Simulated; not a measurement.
# Mn3ZnN, a composed functional: a self-consistent calculation at fixed positions

Program: an electronic-structure code (development build), plane waves with its own PAW datasets. The cell matches entry 1009051 of the Crystallography Open Database, at 0.993 times its volume per atom.

## Input

Lengths are in Å, energies in eV and positions fractional. Keys for the starting density, mixing and convergence are left out.

```yaml
crystal:
  lattice:
    - [3.89325093, 0.0, 0.0]
    - [0.0, 3.89325093, 0.0]
    - [0.0, 0.0, 3.89325093]
  atoms:
    - { symbol: Mn, position: [0.0, 0.5, 0.5] }
    - { symbol: Mn, position: [0.5, 0.0, 0.5] }
    - { symbol: Mn, position: [0.5, 0.5, 0.0] }
    - { symbol: Zn, position: [0.0, 0.0, 0.0] }
    - { symbol: "N", position: [0.5, 0.5, 0.5] }
kpoints:
  mp_grid: { grid: [5, 5, 5], shift: [0.0, 0.0, 0.0] }
magnetization:
  spin_polarized: false
scf:
  occupations: { method: fermi_dirac }
  lower_state_search: "off"
hamiltonian:
  pseudopotentials: { kind: paw }
  xc: { exchange: r2scan, correlation: pbe }
basis:
  ecutwfc: 500
```

## Result

- Free energy: -15419.0402 eV per cell, -3083.8080 eV per atom (its zero depends on the PAW datasets)
- Energy extrapolated to zero smearing: -15418.9106 eV per cell
- Valence electrons: 62
- k-points at the start of the run: 10
- Spin: not polarised

Electrons near each atom are the smooth valence density's integral over a sphere (radii in Å: Mn 1.40, Zn 1.40, N 1.02). The spheres may overlap, only waves up to 11 Å⁻¹ are summed, and the values aren't ionic charges.

| Atom | Electrons |
|---|---|
| Mn 1 | 14.93 |
| Mn 2 | 14.93 |
| Mn 3 | 14.93 |
| Zn 4 | 11.44 |
| N 5 | 5.21 |

Long-wave Fourier components of the smooth valence density, as its integral over the cell times exp(-iG·r), in electrons:

| h k l | d, Å | Re | Im |
|---|---|---|---|
| 0 0 1 | 3.893 | -6.18 | 0.00 |
| 0 1 0 | 3.893 | -6.18 | 0.00 |
| 1 0 0 | 3.893 | -6.18 | 0.00 |
| 0 1 1 | 2.753 | 1.27 | 0.00 |
| 0 1 -1 | 2.753 | 1.27 | 0.00 |
| 1 0 1 | 2.753 | 1.27 | 0.00 |
| 1 0 -1 | 2.753 | 1.27 | 0.00 |
| 1 1 0 | 2.753 | 1.27 | 0.00 |
| 1 -1 0 | 2.753 | 1.27 | 0.00 |
| 1 1 1 | 2.248 | 29.5 | 0.00 |
| 1 1 -1 | 2.248 | 29.5 | 0.00 |
| 1 -1 1 | 2.248 | 29.5 | 0.00 |
| 1 -1 -1 | 2.248 | 29.5 | 0.00 |
| 0 0 2 | 1.947 | 30.0 | 0.00 |

This state isn't known to be the ground state.
